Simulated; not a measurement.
# CsHf2Sb2, PBE: a self-consistent calculation at fixed positions

Program: an electronic-structure code (development build), plane waves with its own PAW datasets. The cell is a known structure type with other elements put in, then strained and with its atoms displaced. It was generated, and needn't be a real material.

## Input

Lengths are in Å, energies in eV and positions fractional. Keys for the starting density, mixing and convergence are left out.

```yaml
crystal:
  lattice:
    - [0.052798, 4.198652, 0.10229]
    - [4.146923, 0.052798, -0.087543]
    - [2.259298, 1.93943, -7.533657]
  atoms:
    - { symbol: Cs, position: [0.03169, 0.018198, 0.980956] }
    - { symbol: Hf, position: [0.70974, 0.242217, 0.536122] }
    - { symbol: Hf, position: [0.259488, 0.734314, 0.536504] }
    - { symbol: Sb, position: [0.359303, 0.331763, 0.289799] }
    - { symbol: Sb, position: [0.666777, 0.629329, 0.721894] }
kpoints:
  mp_grid: { grid: [5, 5, 3], shift: [0.5, 0.5, 0.5] }
magnetization:
  spin_polarized: false
scf:
  occupations: { method: fermi_dirac, width: 0.0138 }
  lower_state_search: "off"
hamiltonian:
  pseudopotentials: { kind: paw }
  xc: pbe
basis:
  ecutwfc: 420
```

## Result

- Free energy: -50079.7681 eV per cell, -10015.9536 eV per atom (its zero depends on the PAW datasets)
- Energy extrapolated to zero smearing: -50079.7661 eV per cell
- Valence electrons: 91
- k-points at the start of the run: 38
- Spin: not polarised

Electrons near each atom are the smooth valence density's integral over a sphere (radii in Å: Cs 1.40, Hf 1.40, Sb 1.40). The spheres may overlap, only waves up to 11 Å⁻¹ are summed, and the values aren't ionic charges.

| Atom | Electrons |
|---|---|
| Cs 1 | 6.75 |
| Hf 2 | 24.53 |
| Hf 3 | 24.53 |
| Sb 4 | 13.43 |
| Sb 5 | 13.91 |

Long-wave Fourier components of the smooth valence density, as its integral over the cell times exp(-iG·r), in electrons:

| h k l | d, Å | Re | Im |
|---|---|---|---|
| 0 0 1 | 7.529 | -45.5 | 12.0 |
| 1 0 0 | 4.093 | -14.2 | -0.55 |
| 0 1 1 | 4.040 | -8.73 | -1.36 |
| 1 0 1 | 3.989 | -3.74 | 0.54 |
| 0 1 0 | 3.951 | -9.15 | -2.15 |
| 0 0 2 | 3.764 | 20.6 | -15.1 |
| 1 0 -1 | 3.300 | 26.7 | -0.10 |
| 0 1 2 | 3.265 | 19.4 | 1.58 |
| 1 0 2 | 3.142 | 13.6 | -0.37 |
| 0 1 -1 | 3.130 | 20.6 | 2.24 |
| 1 1 1 | 2.988 | -13.7 | 1.49 |
| 1 -1 0 | 2.909 | -13.6 | -4.53 |
| 1 1 0 | 2.781 | 29.2 | 4.53 |
| 1 -1 -1 | 2.774 | 29.8 | 8.24 |

This state isn't known to be the ground state.
